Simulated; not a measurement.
# Te8Os4, a composed functional: a self-consistent calculation at fixed positions

Program: an electronic-structure code (development build), plane waves with its own PAW datasets. The cell is strained, with displaced atoms. It was generated, and needn't be a real material.

## Input

Lengths are in Å, energies in eV and positions fractional. Keys for the starting density, mixing and convergence are left out.

```yaml
crystal:
  lattice:
    - [6.137618, -0.075283, 0.050054]
    - [-0.075283, 6.451747, -0.076408]
    - [0.050054, -0.076408, 6.531348]
  atoms:
    - { symbol: Te, position: [0.373277, 0.373413, 0.401589] }
    - { symbol: Te, position: [0.101694, 0.621568, 0.887101] }
    - { symbol: Te, position: [0.90199, 0.133401, 0.607868] }
    - { symbol: Te, position: [0.620376, 0.866587, 0.15054] }
    - { symbol: Te, position: [0.616624, 0.608674, 0.623273] }
    - { symbol: Te, position: [0.886133, 0.352366, 0.118463] }
    - { symbol: Te, position: [0.127562, 0.858155, 0.377165] }
    - { symbol: Te, position: [0.345529, 0.101644, 0.890621] }
    - { symbol: Os, position: [0.975254, 0.013254, 0.99615] }
    - { symbol: Os, position: [0.501846, 0.993512, 0.485425] }
    - { symbol: Os, position: [0.481466, 0.479343, 0.993401] }
    - { symbol: Os, position: [0.983863, 0.514133, 0.475018] }
kpoints:
  mp_grid: { grid: [3, 3, 3], shift: [0.0, 0.5, 0.0] }
magnetization:
  spin_polarized: false
scf:
  occupations: { method: methfessel_paxton, width: 0.1057 }
  lower_state_search: "off"
hamiltonian:
  pseudopotentials: { kind: paw }
  xc:
    exchange: { pbe: { weight: 1.0, kappa: 0.822, mu: 0.115 } }
    correlation: pbe
basis:
  ecutwfc: 420
```

## Result

- Free energy: -99957.7516 eV per cell, -8329.8126 eV per atom (its zero depends on the PAW datasets)
- Energy extrapolated to zero smearing: -99957.7520 eV per cell
- Valence electrons: 192
- k-points at the start of the run: 14
- Spin: not polarised

Electrons near each atom are the smooth valence density's integral over a sphere (radii in Å: Te 1.40, Os 1.40). The spheres may overlap, only waves up to 11 Å⁻¹ are summed, and the values aren't ionic charges.

| Atom | Electrons |
|---|---|
| Te 1 | 14.30 |
| Te 2 | 14.23 |
| Te 3 | 14.24 |
| Te 4 | 14.35 |
| Te 5 | 14.34 |
| Te 6 | 14.42 |
| Te 7 | 14.35 |
| Te 8 | 14.32 |
| Os 9 | 15.26 |
| Os 10 | 15.07 |
| Os 11 | 14.85 |
| Os 12 | 15.18 |

Long-wave Fourier components of the smooth valence density, as its integral over the cell times exp(-iG·r), in electrons:

| h k l | d, Å | Re | Im |
|---|---|---|---|
| 0 0 1 | 6.529 | -2.12 | -4.71 |
| 0 1 0 | 6.449 | -0.26 | -1.33 |
| 1 0 0 | 6.136 | 4.36 | -1.52 |
| 0 1 -1 | 4.643 | 0.04 | -1.01 |
| 0 1 1 | 4.536 | 4.18 | -6.00 |
| 1 0 1 | 4.506 | 5.65 | -0.48 |
| 1 -1 0 | 4.499 | 0.92 | 1.53 |
| 1 0 -1 | 4.437 | 1.05 | -2.25 |
| 1 1 0 | 4.394 | 0.37 | -3.11 |
| 1 -1 1 | 3.753 | 14.8 | 8.97 |
| 1 -1 -1 | 3.658 | 6.72 | -4.35 |
| 1 1 -1 | 3.653 | 7.81 | -3.61 |
| 1 1 1 | 3.637 | 13.7 | 5.11 |
| 0 0 2 | 3.265 | 46.0 | 6.19 |

This state isn't known to be the ground state.
